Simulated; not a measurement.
# MnFe2Si, LDA +U with spin-orbit coupling: a self-consistent calculation at fixed positions

Program: an electronic-structure code (development build), plane waves with its own PAW datasets. The cell is strained, with displaced atoms. It was generated, and needn't be a real material.

## Input

Lengths are in Å, energies in eV and positions fractional. Keys for the starting density, mixing and convergence are left out.

```yaml
crystal:
  lattice:
    - [-0.003544, 2.776685, 2.770084]
    - [2.760698, 0.00886, 2.75768]
    - [2.761885, 2.765467, 0.007673]
  atoms:
    - { symbol: Mn, position: [0.015211, 0.015297, 0.980131] }
    - { symbol: Fe, position: [0.242393, 0.22217, 0.265403] }
    - { symbol: Fe, position: [0.774708, 0.737879, 0.70647] }
    - { symbol: Si, position: [0.50802, 0.531991, 0.46216] }
kpoints:
  mp_grid: { grid: [6, 6, 6], shift: [0.5, 0.0, 0.5] }
magnetization:
  noncollinear: true
  spin_orbit: true
scf:
  occupations: { method: fermi_dirac, width: 0.0313 }
hamiltonian:
  pseudopotentials: { kind: paw_fr }
  xc: lda
  hubbard:
    projectors: all-electron-ortho-atomic
    sites: [{ species: Fe, l: d, u_eff: 2.09 }]
basis:
  ecutwfc: 420
```

## Result

- Free energy: -13287.0027 eV per cell, -3321.7507 eV per atom (its zero depends on the PAW datasets)
- Energy extrapolated to zero smearing: -13286.9862 eV per cell
- Valence electrons: 51
- k-points at the start of the run: 108
- Spin: spinor wavefunctions, with every site's spin moment under 0.01 μB

Electrons near each atom are the smooth valence density's integral over a sphere (radii in Å: Mn 1.40, Fe 1.40, Si 1.40). The spheres may overlap, only waves up to 11 Å⁻¹ are summed, and the values aren't ionic charges.

| Atom | Electrons |
|---|---|
| Mn 1 | 15.28 |
| Fe 2 | 16.56 |
| Fe 3 | 16.54 |
| Si 4 | 4.12 |

Eigenvalues of the Hubbard occupation matrices (spin and orbital together):

- Fe 2 3d: 0.59 0.59 0.63 0.63 0.77 0.77 0.79 0.79 0.80 0.80
- Fe 3 3d: 0.59 0.59 0.62 0.62 0.77 0.77 0.79 0.79 0.80 0.80

Long-wave Fourier components of the smooth valence density, as the integral over the cell of the density times exp(-iG·r), in electrons:

| h k l | d, Å | Re | Im |
|---|---|---|---|
| 1 0 0 | 3.201 | 11.9 | -1.11 |
| 1 1 1 | 3.196 | 10.3 | -0.56 |
| 0 0 1 | 3.184 | 5.08 | 0.64 |
| 0 1 0 | 3.182 | 10.7 | -0.61 |
| 1 0 1 | 2.767 | -11.1 | -0.29 |
| 0 1 1 | 2.763 | -10.5 | -4.34 |
| 1 1 0 | 2.760 | -11.1 | -3.72 |
| 2 1 1 | 1.961 | 23.4 | 0.56 |
| 1 -1 0 | 1.956 | 23.3 | -2.91 |
| 1 0 -1 | 1.954 | 22.6 | -3.80 |
| 1 1 2 | 1.954 | 22.7 | 4.34 |
| 1 2 1 | 1.951 | 22.7 | 3.42 |
| 0 1 -1 | 1.947 | 22.9 | -1.00 |
| 2 0 1 | 1.672 | 5.96 | -0.38 |

A later search on this cell and these settings reached a state 164 meV per atom lower, so the state above isn't the ground state.
